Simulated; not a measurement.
# Cd2Cu2F8, r2SCAN: a self-consistent calculation at fixed positions

Program: an electronic-structure code (development build), plane waves with its own PAW datasets. The cell is strained, with displaced atoms. It was generated, and needn't be a real material.

## Input

Lengths are in Å, energies in eV and positions fractional. Keys for the starting density, mixing and convergence are left out.

```yaml
crystal:
  lattice:
    - [0.018845, 5.362014, -0.006415]
    - [5.365929, 0.018845, 0.029967]
    - [2.663365, 2.696642, -5.178918]
  atoms:
    - { symbol: Cd, position: [0.260113, 0.266015, 0.521657] }
    - { symbol: Cd, position: [0.750185, 0.730188, 0.50908] }
    - { symbol: Cu, position: [0.499717, 0.058408, 0.962211] }
    - { symbol: Cu, position: [0.004765, 0.50539, 0.033345] }
    - { symbol: F, position: [0.76379, 0.296058, 0.753797] }
    - { symbol: F, position: [0.298733, 0.474482, 0.736992] }
    - { symbol: F, position: [0.447056, 0.964887, 0.749272] }
    - { symbol: F, position: [0.913738, 0.779784, 0.746285] }
    - { symbol: F, position: [0.685302, 0.539456, 0.249922] }
    - { symbol: F, position: [0.213855, 0.749975, 0.192297] }
    - { symbol: F, position: [0.083943, 0.183859, 0.264362] }
    - { symbol: F, position: [0.606875, 0.008992, 0.244814] }
kpoints:
  mp_grid: { grid: [4, 4, 4], shift: [0.0, 0.5, 0.0] }
magnetization:
  spin_polarized: false
scf:
  occupations: { method: fermi_dirac, width: 0.123 }
  lower_state_search: "off"
hamiltonian:
  pseudopotentials: { kind: paw }
  xc: r2scan
basis:
  ecutwfc: 500
```

## Result

- Free energy: -36276.2301 eV per cell, -3023.0192 eV per atom (its zero depends on the PAW datasets)
- Energy extrapolated to zero smearing: -36276.0740 eV per cell
- Valence electrons: 134
- k-points at the start of the run: 32
- Spin: not polarised

Electrons near each atom are the smooth valence density's integral over a sphere (radii in Å: Cd 1.40, Cu 1.40, F 0.96). The spheres may overlap, only waves up to 11 Å⁻¹ are summed, and the values aren't ionic charges.

| Atom | Electrons |
|---|---|
| Cd 1 | 18.47 |
| Cd 2 | 18.59 |
| Cu 3 | 20.55 |
| Cu 4 | 19.01 |
| F 5 | 6.96 |
| F 6 | 6.76 |
| F 7 | 6.78 |
| F 8 | 6.72 |
| F 9 | 6.79 |
| F 10 | 6.73 |
| F 11 | 6.71 |
| F 12 | 6.71 |

Long-wave Fourier components of the smooth valence density, as its integral over the cell times exp(-iG·r), in electrons:

| h k l | d, Å | Re | Im |
|---|---|---|---|
| 0 0 1 | 5.190 | 0.61 | 4.06 |
| 0 1 0 | 4.788 | -2.74 | -3.05 |
| 1 0 1 | 4.769 | 1.61 | -10.6 |
| 1 0 0 | 4.759 | -3.49 | 1.45 |
| 0 1 1 | 4.745 | 6.42 | 0.50 |
| 1 1 1 | 3.806 | -11.8 | 1.17 |
| 1 -1 0 | 3.779 | -7.47 | -7.15 |
| 1 1 0 | 3.079 | -54.3 | 6.39 |
| 1 -1 1 | 3.069 | -54.1 | -5.38 |
| 1 1 2 | 3.060 | -49.4 | 8.14 |
| 1 -1 -1 | 3.041 | -60.1 | -4.35 |
| 0 1 -1 | 2.923 | -0.81 | -5.29 |
| 1 0 2 | 2.911 | -3.89 | -14.7 |
| 1 0 -1 | 2.904 | 0.53 | 5.88 |

This state isn't known to be the ground state.
